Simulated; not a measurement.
# Si2In2Ca2, r2SCAN: a self-consistent calculation at fixed positions

Program: an electronic-structure code (development build), plane waves with its own PAW datasets. The cell is a known structure type with other elements put in, then strained and with its atoms displaced. It was generated, and needn't be a real material.

## Input

Lengths are in Å, energies in eV and positions fractional. Keys for the starting density, mixing and convergence are left out.

```yaml
crystal:
  lattice:
    - [4.651726, -0.046512, -0.040007]
    - [-0.046512, 4.469867, 0.019729]
    - [-0.068343, 0.033703, 7.696706]
  atoms:
    - { symbol: Si, position: [0.239519, 0.283741, 0.714047] }
    - { symbol: Si, position: [0.745685, 0.743146, 0.275491] }
    - { symbol: In, position: [0.779364, 0.221545, 0.484834] }
    - { symbol: In, position: [0.252061, 0.745871, 0.488289] }
    - { symbol: Ca, position: [0.271338, 0.265324, 0.17263] }
    - { symbol: Ca, position: [0.75976, 0.735659, 0.845979] }
kpoints:
  mp_grid: { grid: [4, 4, 3], shift: [0.0, 0.5, 0.0] }
magnetization:
  spin_polarized: false
scf:
  occupations: { method: fermi_dirac, width: 0.0125 }
  lower_state_search: "off"
hamiltonian:
  pseudopotentials: { kind: paw }
  xc: r2scan
basis:
  ecutwfc: 500
```

## Result

- Free energy: -16145.9528 eV per cell, -2690.9921 eV per atom (its zero depends on the PAW datasets)
- Energy extrapolated to zero smearing: -16145.9522 eV per cell
- Valence electrons: 54
- k-points at the start of the run: 24
- Spin: not polarised

Electrons near each atom are the smooth valence density's integral over a sphere (radii in Å: Si 1.40, In 1.40, Ca 1.40). The spheres may overlap, only waves up to 11 Å⁻¹ are summed, and the values aren't ionic charges.

| Atom | Electrons |
|---|---|
| Si 1 | 3.08 |
| Si 2 | 3.15 |
| In 3 | 11.54 |
| In 4 | 11.54 |
| Ca 5 | 8.35 |
| Ca 6 | 8.31 |

Long-wave Fourier components of the smooth valence density, as its integral over the cell times exp(-iG·r), in electrons:

| h k l | d, Å | Re | Im |
|---|---|---|---|
| 0 0 1 | 7.696 | -15.6 | -2.57 |
| 1 0 0 | 4.651 | 1.29 | -0.16 |
| 0 1 0 | 4.469 | -0.47 | 0.20 |
| 1 0 -1 | 4.011 | 5.69 | -0.19 |
| 1 0 1 | 3.950 | -9.13 | 2.19 |
| 0 1 1 | 3.879 | -9.71 | 0.26 |
| 0 1 -1 | 3.850 | 5.83 | 1.01 |
| 0 0 2 | 3.848 | 8.31 | 3.53 |
| 1 -1 0 | 3.256 | -1.40 | 2.44 |
| 1 1 0 | 3.190 | 2.02 | 1.31 |
| 1 -1 -1 | 3.018 | 19.5 | -4.38 |
| 1 0 -2 | 2.990 | 12.3 | -0.23 |
| 1 -1 1 | 2.979 | 20.2 | -2.80 |
| 1 1 -1 | 2.953 | -21.1 | 1.43 |

This state isn't known to be the ground state.
